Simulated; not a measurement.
# Cr2O2Br2F, PBE with spin-orbit coupling: a self-consistent calculation at fixed positions

Program: an electronic-structure code (development build), plane waves with its own PAW datasets. The cell is a crystal's, with a point defect. It was generated, and needn't be a real material.

## Input

Lengths are in Å, energies in eV and positions fractional. Keys for the starting density, mixing and convergence are left out.

```yaml
crystal:
  lattice:
    - [3.975249, 0.007688, 0.002304]
    - [0.006432, 3.351194, -0.002898]
    - [0.004986, -0.007496, 8.687247]
  atoms:
    - { symbol: Cr, position: [0.250326, 0.254385, 0.102662], spin: 3, spin_axis: [0.00057, -0.00086, 1.0] }
    - { symbol: Cr, position: [0.749012, 0.744654, 0.901965], spin: 3, spin_axis: [0.00057, -0.00086, 1.0] }
    - { symbol: O, position: [0.245624, 0.727947, 0.959352] }
    - { symbol: O, position: [0.762018, 0.255847, 0.031014] }
    - { symbol: Br, position: [0.238321, 0.750499, 0.326133] }
    - { symbol: Br, position: [0.750947, 0.264149, 0.685393] }
    - { symbol: F, position: [0.191536, 0.691224, 0.586744] }
kpoints:
  mp_grid: { grid: [5, 5, 2], shift: [0.5, 0.0, 0.0] }
magnetization:
  noncollinear: true
  spin_orbit: true
scf:
  occupations: { method: fermi_dirac }
hamiltonian:
  pseudopotentials: { kind: paw_fr }
  xc: pbe
basis:
  ecutwfc: 420
```

## Result

- Free energy: -14266.2097 eV per cell, -2038.0300 eV per atom (its zero depends on the PAW datasets)
- Energy extrapolated to zero smearing: -14266.1645 eV per cell
- Valence electrons: 61
- k-points at the start of the run: 50
- Spin: spinor wavefunctions
- Total spin moment of the cell: about (0.1, 0.2, 5.0) μB

Electrons near each atom are the smooth valence density's integral over a sphere (radii in Å: Cr 1.40, O 0.95, Br 1.40, F 0.96). The spheres may overlap, only waves up to 11 Å⁻¹ are summed, and the values aren't ionic charges. The spin moments are the program's own, under a smooth weight round each atom that overlaps its neighbours', so an atom can show some of a neighbour's spin and they needn't add up to the total.

| Atom | Electrons | Spin moment (x, y, z), μB |
|---|---|---|
| Cr 1 | 13.36 | 0.07, 0.08, 2.64 |
| Cr 2 | 13.56 | 0.04, 0.11, 2.49 |
| O 3 | 5.67 | 0.01, 0.01, 0.32 |
| O 4 | 5.69 | 0.01, 0.01, 0.36 |
| Br 5 | 6.06 | 0.00, 0.00, -0.07 |
| Br 6 | 5.98 | 0.00, -0.01, -0.21 |
| F 7 | 6.58 | 0.00, -0.01, -0.32 |

Long-wave Fourier components of the smooth valence density, as its integral over the cell times exp(-iG·r), in electrons:

| h k l | d, Å | Re | Im |
|---|---|---|---|
| 0 0 1 | 8.687 | 21.2 | 3.76 |
| 0 0 2 | 4.344 | 13.2 | -4.75 |
| 1 0 0 | 3.975 | 2.95 | -5.78 |
| 1 0 1 | 3.616 | -15.3 | 6.00 |
| 1 0 -1 | 3.613 | 12.3 | 4.40 |
| 0 1 0 | 3.351 | -3.80 | 5.41 |
| 0 1 -1 | 3.128 | 11.0 | -3.17 |
| 0 1 1 | 3.125 | -9.88 | -6.06 |
| 1 0 2 | 2.934 | -12.9 | -3.54 |
| 1 0 -2 | 2.931 | 15.3 | -0.22 |
| 0 0 3 | 2.896 | 6.43 | 5.69 |
| 0 1 -2 | 2.655 | 17.3 | 1.08 |
| 0 1 2 | 2.651 | -20.3 | 4.04 |
| 1 1 0 | 2.567 | -1.14 | 3.40 |

This state isn't known to be the ground state.
